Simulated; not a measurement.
# Cd2Sr2, PBE: a self-consistent calculation at fixed positions

Program: an electronic-structure code (development build), plane waves with its own PAW datasets. The cell is a known structure type with other elements put in, then strained and with its atoms displaced. It was generated, and needn't be a real material.

## Input

Lengths are in Å, energies in eV and positions fractional. Keys for the starting density, mixing and convergence are left out.

```yaml
crystal:
  lattice:
    - [2.241575, 3.918286, -0.037012]
    - [-2.196764, 3.892414, -0.038453]
    - [0.002038, -0.061633, 6.147829]
  atoms:
    - { symbol: Cd, position: [0.998984, 0.014581, 0.991671] }
    - { symbol: Cd, position: [0.999918, 0.988786, 0.531244] }
    - { symbol: Sr, position: [0.338933, 0.326343, 0.263924] }
    - { symbol: Sr, position: [0.657056, 0.683039, 0.743702] }
kpoints:
  mp_grid: { grid: [5, 5, 3], shift: [0.5, 0.0, 0.0] }
magnetization:
  spin_polarized: false
scf:
  occupations: { method: fermi_dirac, width: 0.0151 }
  lower_state_search: "off"
hamiltonian:
  pseudopotentials: { kind: paw }
  xc: pbe
basis:
  ecutwfc: 420
```

## Result

- Free energy: -23595.7879 eV per cell, -5898.9470 eV per atom (its zero depends on the PAW datasets)
- Energy extrapolated to zero smearing: -23595.7860 eV per cell
- Valence electrons: 60
- k-points at the start of the run: 38
- Spin: not polarised

Electrons near each atom are the smooth valence density's integral over a sphere (radii in Å: Cd 1.40, Sr 1.40). The spheres may overlap, only waves up to 11 Å⁻¹ are summed, and the values aren't ionic charges.

| Atom | Electrons |
|---|---|
| Cd 1 | 18.95 |
| Cd 2 | 19.01 |
| Sr 3 | 8.15 |
| Sr 4 | 8.23 |

Long-wave Fourier components of the smooth valence density, as its integral over the cell times exp(-iG·r), in electrons:

| h k l | d, Å | Re | Im |
|---|---|---|---|
| 0 0 1 | 6.147 | -0.68 | 4.49 |
| 1 1 0 | 3.905 | 24.8 | -0.10 |
| 1 0 0 | 3.878 | 24.7 | 0.01 |
| 0 1 0 | 3.840 | 25.7 | -0.18 |
| 1 1 -1 | 3.326 | -8.03 | -5.81 |
| 1 0 -1 | 3.293 | 9.13 | -3.09 |
| 0 1 -1 | 3.272 | 9.71 | -5.81 |
| 1 1 1 | 3.267 | 9.03 | 0.90 |
| 1 0 1 | 3.266 | -7.88 | 3.67 |
| 0 1 1 | 3.241 | -8.61 | 1.66 |
| 0 0 2 | 3.074 | 16.7 | -3.35 |
| 1 1 -2 | 2.438 | 25.7 | 3.06 |
| 1 0 -2 | 2.419 | 24.6 | 3.39 |
| 0 1 -2 | 2.412 | 23.2 | 2.87 |

This state isn't known to be the ground state.
